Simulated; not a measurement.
# Ag2Sb2Ba2, a composed functional: a self-consistent calculation at fixed positions

Program: an electronic-structure code (development build), plane waves with its own PAW datasets. The cell is strained, with displaced atoms. It was generated, and needn't be a real material.

## Input

Lengths are in Å, energies in eV and positions fractional. Keys for the starting density, mixing and convergence are left out.

```yaml
crystal:
  lattice:
    - [2.597451, 4.294771, 0.008516]
    - [-2.522325, 4.251397, 0.011697]
    - [-0.006036, 0.02214, 9.442124]
  atoms:
    - { symbol: Ag, position: [0.992977, 0.99206, 0.003305] }
    - { symbol: Ag, position: [0.99127, 0.987717, 0.490659] }
    - { symbol: Sb, position: [0.332844, 0.330995, 0.762658] }
    - { symbol: Sb, position: [0.671232, 0.646069, 0.270845] }
    - { symbol: Ba, position: [0.323726, 0.350448, 0.253584] }
    - { symbol: Ba, position: [0.648648, 0.655807, 0.739887] }
kpoints:
  mp_grid: { grid: [3, 3, 1], shift: [0, 0, 0] }
magnetization:
  spin_polarized: false
scf:
  occupations: { method: fermi_dirac, width: 0.0707 }
hamiltonian:
  pseudopotentials: { kind: paw }
  xc: { preset: r2scan0, exx: 0.132 }
basis:
  ecutwfc: 500
```

## Result

The hybrid ran on the mesh above. Its free energy and density were then corrected to a 4×4×2 mesh, by adding the change that an r2SCAN run showed between the two meshes.

- Free energy: -40132.7635 eV per cell, -6688.7939 eV per atom (its zero depends on the PAW datasets)
- Valence electrons: 88
- k-points at the start of the run: 5
- Spin: not polarised

Electrons near each atom are the smooth valence density's integral over a sphere (radii in Å: Ag 1.40, Sb 1.40, Ba 1.40). The spheres may overlap, only waves up to 11 Å⁻¹ are summed, and the values aren't ionic charges.

| Atom | Electrons |
|---|---|
| Ag 1 | 17.83 |
| Ag 2 | 17.85 |
| Sb 3 | 13.28 |
| Sb 4 | 13.28 |
| Ba 5 | 7.54 |
| Ba 6 | 7.54 |

Long-wave Fourier components of the smooth valence density, as the integral over the cell of the density times exp(-iG·r), in electrons:

| h k l | d, Å | Re | Im |
|---|---|---|---|
| 0 0 1 | 9.442 | -1.45 | -1.37 |
| 0 0 2 | 4.721 | -3.98 | 5.76 |
| 1 0 0 | 4.425 | 13.9 | 1.15 |
| 0 1 0 | 4.358 | 11.9 | 1.20 |
| 1 1 0 | 4.273 | 15.6 | 2.56 |
| 1 0 1 | 4.009 | 10.8 | -4.57 |
| 1 0 -1 | 4.005 | -9.80 | -0.12 |
| 0 1 1 | 3.962 | 10.5 | -2.22 |
| 0 1 -1 | 3.952 | -9.02 | -2.74 |
| 1 1 1 | 3.900 | -9.32 | -0.05 |
| 1 1 -1 | 3.886 | 10.1 | 3.35 |
| 1 0 2 | 3.231 | 39.2 | 1.10 |
| 1 0 -2 | 3.227 | 39.8 | 2.38 |
| 0 1 2 | 3.208 | 40.6 | 1.52 |

This state isn't known to be the ground state.
